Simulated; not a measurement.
# PdO, r2SCAN: a self-consistent calculation at fixed positions

Program: an electronic-structure code (development build), plane waves with its own PAW datasets. The cell is a known structure type with other elements put in, at an estimated volume. It was generated, and needn't be a real material.

## Input

Lengths are in Å, energies in eV and positions fractional. Keys for the starting density, mixing and convergence are left out.

```yaml
crystal:
  lattice:
    - [0.0, 2.217904, 2.217904]
    - [2.217904, 0.0, 2.217904]
    - [2.217904, 2.217904, 0.0]
  atoms:
    - { symbol: Pd, position: [0.0, 0.0, 0.0] }
    - { symbol: O, position: [0.5, 0.5, 0.5] }
kpoints:
  mp_grid: { grid: [7, 7, 7], shift: [0.0, 0.0, 0.0] }
magnetization:
  spin_polarized: false
scf:
  occupations: { method: gaussian, width: 0.1512 }
  lower_state_search: "off"
hamiltonian:
  pseudopotentials: { kind: paw }
  xc: r2scan
basis:
  ecutwfc: 500
```

## Result

- Free energy: -7551.9045 eV per cell, -3775.9523 eV per atom (its zero depends on the PAW datasets)
- Energy extrapolated to zero smearing: -7551.8976 eV per cell
- Valence electrons: 24
- k-points at the start of the run: 20
- Spin: not polarised

Electrons near each atom are the smooth valence density's integral over a sphere (radii in Å: Pd 1.40, O 0.95). The spheres may overlap, only waves up to 11 Å⁻¹ are summed, and the values aren't ionic charges.

| Atom | Electrons |
|---|---|
| Pd 1 | 17.26 |
| O 2 | 5.61 |

Long-wave Fourier components of the smooth valence density, as the integral over the cell of the density times exp(-iG·r), in electrons:

| h k l | d, Å | Re | Im |
|---|---|---|---|
| 0 0 1 | 2.561 | 6.21 | 0.00 |
| 0 1 0 | 2.561 | 6.21 | 0.00 |
| 1 0 0 | 2.561 | 6.21 | 0.00 |
| 1 1 1 | 2.561 | 6.21 | 0.00 |
| 0 1 1 | 2.218 | 12.0 | 0.00 |
| 1 0 1 | 2.218 | 12.0 | 0.00 |
| 1 1 0 | 2.218 | 12.0 | 0.00 |
| 0 1 -1 | 1.568 | 6.70 | 0.00 |
| 1 0 -1 | 1.568 | 6.70 | 0.00 |
| 1 1 2 | 1.568 | 6.70 | 0.00 |
| 1 2 1 | 1.568 | 6.70 | 0.00 |
| 1 -1 0 | 1.568 | 6.70 | 0.00 |
| 2 1 1 | 1.568 | 6.70 | 0.00 |
| 0 1 2 | 1.337 | 1.70 | 0.00 |

This state isn't known to be the ground state.
